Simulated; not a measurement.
# Tb2O4, PBE +U: a self-consistent calculation at fixed positions

Program: an electronic-structure code (development build), plane waves with its own PAW datasets. The cell is a known structure type with other elements put in, at an estimated volume. It was generated, and needn't be a real material.

## Input

Lengths are in Å, energies in eV and positions fractional. Keys for the starting density, mixing and convergence are left out.

```yaml
crystal:
  lattice:
    - [2.61114321, 2.61114321, 0.0]
    - [-2.61114321, 2.61114321, 0.0]
    - [0.0, 0.0, 5.22228641]
  symmetry: { detect: false, time_reversal: true }
  atoms:
    - { symbol: Tb, position: [0.0, 0.0, 0.0], spin: 7.0 }
    - { symbol: Tb, position: [0.5, 0.5, 0.5], spin: -7.0 }
    - { symbol: O, position: [0.5, 0.0, 0.25] }
    - { symbol: O, position: [0.0, 0.5, 0.75] }
    - { symbol: O, position: [0.5, 0.0, 0.75] }
    - { symbol: O, position: [0.0, 0.5, 0.25] }
kpoints:
  mp_grid: { grid: [5, 5, 4], shift: [0.0, 0.0, 0.0] }
magnetization:
  spin_polarized: true
scf:
  occupations: { method: fermi_dirac, width: 0.0472 }
  lower_state_search: "off"
hamiltonian:
  pseudopotentials: { kind: paw }
  xc: pbe
  hubbard:
    projectors: all-electron-ortho-atomic
    sites: [{ l: f, u_eff: 5.15, site: 0 }, { l: f, u_eff: 5.15, site: 1 }]
basis:
  ecutwfc: 420
```

## Result

- Free energy: -22162.3455 eV per cell, -3693.7242 eV per atom (its zero depends on the PAW datasets)
- Energy extrapolated to zero smearing: -22162.3402 eV per cell
- Valence electrons: 62
- k-points at the start of the run: 51
- Spin: collinear
- Total spin moment of the cell: about 0.0 μB

Electrons near each atom are the smooth valence density's integral over a sphere (radii in Å: Tb 1.40, O 0.95). The spheres may overlap, only waves up to 11 Å⁻¹ are summed, and the values aren't ionic charges. The spin moments are the program's own, from other spheres that don't overlap.

| Atom | Electrons | Spin moment, μB |
|---|---|---|
| Tb 1 | 16.92 | 6.37 |
| Tb 2 | 16.92 | -6.37 |
| O 3 | 5.74 | 0.00 |
| O 4 | 5.74 | 0.00 |
| O 5 | 5.74 | 0.00 |
| O 6 | 5.74 | 0.00 |

Long-wave Fourier components of the smooth valence density, as its integral over the cell times exp(-iG·r), in electrons:

| h k l | d, Å | Re | Im |
|---|---|---|---|
| 0 1 1 | 3.015 | 22.9 | 0.00 |
| 0 1 -1 | 3.015 | 22.9 | 0.00 |
| 1 0 1 | 3.015 | 22.9 | 0.00 |
| 1 0 -1 | 3.015 | 22.9 | 0.00 |
| 1 1 0 | 2.611 | 3.76 | 0.00 |
| 1 -1 0 | 2.611 | 3.76 | 0.00 |
| 0 0 2 | 2.611 | 3.74 | 0.00 |
| 0 2 0 | 1.846 | 24.0 | 0.00 |
| 2 0 0 | 1.846 | 24.0 | 0.00 |
| 1 1 2 | 1.846 | 24.0 | 0.00 |
| 1 1 -2 | 1.846 | 24.0 | 0.00 |
| 1 -1 2 | 1.846 | 24.0 | 0.00 |
| 1 -1 -2 | 1.846 | 24.0 | 0.00 |
| 1 2 1 | 1.575 | 9.91 | 0.00 |

This state isn't known to be the ground state. An open f shell has many self-consistent states, and a run often ends in a higher one.
